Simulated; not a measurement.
# Gd2CSi4Al6, PBE: a self-consistent calculation at fixed positions

Program: an electronic-structure code (development build), plane waves with its own PAW datasets. The cell is a known structure type with other elements put in, at an estimated volume. It was generated, and needn't be a real material.

## Input

Lengths are in Å, energies in eV and positions fractional. Keys for the starting density, mixing and convergence are left out.

```yaml
crystal:
  lattice:
    - [4.131958, 0.0, 0.0]
    - [-2.065979, 3.578383, 0.0]
    - [-2.065979, 1.192791, 16.891958]
  atoms:
    - { symbol: Gd, position: [0.4336, 0.5664, 0.3009] }
    - { symbol: Gd, position: [0.5664, 0.4336, 0.6991] }
    - { symbol: C, position: [0.0, 0.0, 0.0] }
    - { symbol: Si, position: [0.13524, 0.86476, 0.40572] }
    - { symbol: Si, position: [0.86476, 0.13524, 0.59428] }
    - { symbol: Si, position: [0.7335, 0.2665, 0.2004] }
    - { symbol: Si, position: [0.2665, 0.7335, 0.7996] }
    - { symbol: Al, position: [0.8149, 0.1851, 0.4446] }
    - { symbol: Al, position: [0.1851, 0.8149, 0.5554] }
    - { symbol: Al, position: [0.68168, 0.31832, 0.04494] }
    - { symbol: Al, position: [0.31832, 0.68168, 0.95506] }
    - { symbol: Al, position: [0.04966, 0.95034, 0.14898] }
    - { symbol: Al, position: [0.95034, 0.04966, 0.85102] }
kpoints:
  mp_grid: { grid: [5, 5, 1], shift: [0.0, 0.0, 0.5] }
magnetization:
  spin_polarized: false
scf:
  occupations: { method: fermi_dirac }
  lower_state_search: "off"
hamiltonian:
  pseudopotentials: { kind: paw }
  xc: pbe
basis:
  ecutwfc: 420
```

## Result

- Free energy: -24670.6261 eV per cell, -1897.7405 eV per atom (its zero depends on the PAW datasets)
- Energy extrapolated to zero smearing: -24669.7376 eV per cell
- Valence electrons: 74
- k-points at the start of the run: 9
- Spin: not polarised

Electrons near each atom are the smooth valence density's integral over a sphere (radii in Å: Gd 1.40, C 1.06, Si 1.40, Al 1.40). The spheres may overlap, only waves up to 11 Å⁻¹ are summed, and the values aren't ionic charges.

| Atom | Electrons |
|---|---|
| Gd 1 | 15.91 |
| Gd 2 | 15.91 |
| C 3 | 3.40 |
| Si 4 | 3.56 |
| Si 5 | 3.56 |
| Si 6 | 3.46 |
| Si 7 | 3.46 |
| Al 8 | 2.24 |
| Al 9 | 2.24 |
| Al 10 | 1.98 |
| Al 11 | 1.98 |
| Al 12 | 2.06 |
| Al 13 | 2.06 |

Long-wave Fourier components of the smooth valence density, as its integral over the cell times exp(-iG·r), in electrons:

| h k l | d, Å | Re | Im |
|---|---|---|---|
| 0 0 1 | 16.892 | -7.71 | 0.00 |
| 0 0 2 | 8.446 | -19.4 | 0.00 |
| 0 0 3 | 5.631 | 21.6 | 0.00 |
| 0 0 4 | 4.223 | 8.31 | 0.00 |
| 0 1 0 | 3.570 | -15.7 | 0.00 |
| 1 0 0 | 3.570 | -15.7 | 0.00 |
| 1 -1 -1 | 3.570 | -15.7 | 0.00 |
| 0 1 1 | 3.543 | 14.2 | 0.00 |
| 1 0 -1 | 3.543 | 14.2 | 0.00 |
| 1 -1 0 | 3.543 | 14.2 | 0.00 |
| 0 1 -1 | 3.444 | 0.34 | 0.00 |
| 1 0 1 | 3.444 | 0.34 | 0.00 |
| 1 -1 -2 | 3.444 | 0.35 | 0.00 |
| 0 0 5 | 3.378 | -14.0 | 0.00 |

This state isn't known to be the ground state.
